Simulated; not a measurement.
# Sr2Se2O6, PBE: a self-consistent calculation at fixed positions

Program: an electronic-structure code (development build), plane waves with its own PAW datasets. The cell is strained, with displaced atoms. It was generated, and needn't be a real material.

## Input

Lengths are in Å, energies in eV and positions fractional. Keys for the starting density, mixing and convergence are left out.

```yaml
crystal:
  lattice:
    - [6.471947, -0.153964, -0.148947]
    - [-0.128297, 5.735381, 0.163566]
    - [-1.41006, 0.158244, 4.537534]
  atoms:
    - { symbol: Sr, position: [0.702481, 0.248644, 0.3502] }
    - { symbol: Sr, position: [0.304157, 0.756401, 0.655835] }
    - { symbol: Se, position: [0.15502, 0.248368, 0.063742] }
    - { symbol: Se, position: [0.840564, 0.75374, 0.934733] }
    - { symbol: O, position: [0.112657, 0.24956, 0.666719] }
    - { symbol: O, position: [0.89443, 0.748539, 0.329386] }
    - { symbol: O, position: [0.324575, 0.488572, 0.172754] }
    - { symbol: O, position: [0.670387, 0.982728, 0.831004] }
    - { symbol: O, position: [0.676608, 0.51186, 0.827717] }
    - { symbol: O, position: [0.328304, 0.02219, 0.178512] }
kpoints:
  mp_grid: { grid: [3, 3, 4], shift: [0.0, 0.0, 0.5] }
magnetization:
  spin_polarized: false
scf:
  occupations: { method: fermi_dirac }
  lower_state_search: "off"
hamiltonian:
  pseudopotentials: { kind: paw }
  xc: pbe
basis:
  ecutwfc: 420
```

## Result

- Free energy: -21434.8401 eV per cell, -2143.4840 eV per atom (its zero depends on the PAW datasets)
- Energy extrapolated to zero smearing: -21434.8401 eV per cell
- Valence electrons: 88
- k-points at the start of the run: 18
- Spin: not polarised

Electrons near each atom are the smooth valence density's integral over a sphere (radii in Å: Sr 1.40, Se 1.40, O 0.95). The spheres may overlap, only waves up to 11 Å⁻¹ are summed, and the values aren't ionic charges.

| Atom | Electrons |
|---|---|
| Sr 1 | 7.96 |
| Sr 2 | 7.97 |
| Se 3 | 16.46 |
| Se 4 | 16.57 |
| O 5 | 5.63 |
| O 6 | 5.65 |
| O 7 | 5.72 |
| O 8 | 5.76 |
| O 9 | 5.73 |
| O 10 | 5.75 |

Long-wave Fourier components of the smooth valence density, as the integral over the cell of the density times exp(-iG·r), in electrons:

| h k l | d, Å | Re | Im |
|---|---|---|---|
| 1 0 0 | 6.135 | 8.97 | 0.10 |
| 0 1 0 | 5.724 | 0.74 | -0.17 |
| 0 0 1 | 4.499 | 20.7 | 0.04 |
| 1 0 -1 | 4.344 | 15.7 | 0.74 |
| 1 -1 0 | 4.242 | 17.2 | 0.21 |
| 1 1 0 | 4.130 | -17.5 | -0.41 |
| 0 1 1 | 3.636 | -11.4 | 0.37 |
| 1 -1 -1 | 3.587 | 27.0 | 0.50 |
| 0 1 -1 | 3.446 | 11.2 | 0.05 |
| 1 1 -1 | 3.346 | -25.7 | 0.33 |
| 1 0 1 | 3.179 | -3.68 | -0.03 |
| 2 0 0 | 3.067 | -24.5 | 0.03 |
| 2 0 -1 | 3.019 | -17.3 | -0.01 |
| 0 2 0 | 2.862 | -21.0 | 0.17 |

This state isn't known to be the ground state.
